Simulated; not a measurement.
# F11NaZr2Tl, r2SCAN: a self-consistent calculation at fixed positions

Program: an electronic-structure code (development build), plane waves with its own PAW datasets. The cell is a known structure type with other elements put in, then strained and with its atoms displaced. It was generated, and needn't be a real material.

## Input

Lengths are in Å, energies in eV and positions fractional. Keys for the starting density, mixing and convergence are left out.

```yaml
crystal:
  lattice:
    - [7.960256, 0.112355, -0.119237]
    - [-0.588384, 5.735464, 0.055642]
    - [-2.291315, -1.901478, 5.134199]
  atoms:
    - { symbol: F, position: [0.352007, 0.737969, 0.614291] }
    - { symbol: F, position: [0.658745, 0.280416, 0.387117] }
    - { symbol: F, position: [0.991801, 0.316249, 0.327076] }
    - { symbol: F, position: [0.993812, 0.684614, 0.662256] }
    - { symbol: Na, position: [0.004941, 0.005297, 0.008721] }
    - { symbol: F, position: [0.499772, 0.511217, 0.992517] }
    - { symbol: F, position: [0.307524, 0.228573, 0.510877] }
    - { symbol: F, position: [0.696719, 0.779675, 0.481614] }
    - { symbol: Zr, position: [0.244811, 0.498718, 0.754539] }
    - { symbol: Zr, position: [0.747321, 0.505538, 0.249749] }
    - { symbol: F, position: [0.118963, 0.276059, 0.84519] }
    - { symbol: F, position: [0.889303, 0.740111, 0.179077] }
    - { symbol: F, position: [0.711485, 0.214446, 0.955587] }
    - { symbol: F, position: [0.276611, 0.777633, 0.056923] }
    - { symbol: Tl, position: [0.514023, 0.997482, 0.507092] }
kpoints:
  mp_grid: { grid: [3, 4, 4], shift: [0.0, 0.5, 0.0] }
magnetization:
  spin_polarized: false
scf:
  occupations: { method: methfessel_paxton, width: 0.0717 }
  lower_state_search: "off"
hamiltonian:
  pseudopotentials: { kind: paw }
  xc: r2scan
basis:
  ecutwfc: 500
```

## Result

- Free energy: -30262.3377 eV per cell, -2017.4892 eV per atom (its zero depends on the PAW datasets)
- Energy extrapolated to zero smearing: -30262.3386 eV per cell
- Valence electrons: 123
- k-points at the start of the run: 24
- Spin: not polarised

Electrons near each atom are the smooth valence density's integral over a sphere (radii in Å: F 0.96, Na 1.40, Zr 1.40, Tl 1.40). The spheres may overlap, only waves up to 11 Å⁻¹ are summed, and the values aren't ionic charges.

| Atom | Electrons |
|---|---|
| F 1 | 6.75 |
| F 2 | 6.79 |
| F 3 | 6.75 |
| F 4 | 6.75 |
| Na 5 | 8.26 |
| F 6 | 6.89 |
| F 7 | 6.76 |
| F 8 | 6.83 |
| Zr 9 | 10.55 |
| Zr 10 | 10.71 |
| F 11 | 6.79 |
| F 12 | 6.78 |
| F 13 | 6.78 |
| F 14 | 6.78 |
| Tl 15 | 11.28 |

Long-wave Fourier components of the smooth valence density, as its integral over the cell times exp(-iG·r), in electrons:

| h k l | d, Å | Re | Im |
|---|---|---|---|
| 1 0 0 | 7.100 | -0.68 | 1.26 |
| 1 0 -1 | 5.462 | -12.1 | -0.71 |
| 0 1 0 | 5.409 | -10.1 | 0.81 |
| 0 0 1 | 5.114 | -5.99 | -1.19 |
| 1 -1 0 | 4.860 | -4.55 | 1.12 |
| 0 1 -1 | 4.560 | -2.83 | -0.84 |
| 1 1 -1 | 4.261 | 51.5 | 0.99 |
| 1 1 0 | 3.901 | 0.54 | 0.40 |
| 2 0 -1 | 3.821 | -2.88 | -2.45 |
| 2 0 0 | 3.550 | -3.36 | -1.75 |
| 1 -1 -1 | 3.528 | 28.7 | 1.77 |
| 1 -1 1 | 3.518 | -5.55 | 0.03 |
| 1 0 1 | 3.479 | 38.3 | -3.76 |
| 2 -1 0 | 3.330 | 33.0 | -1.73 |

This state isn't known to be the ground state.
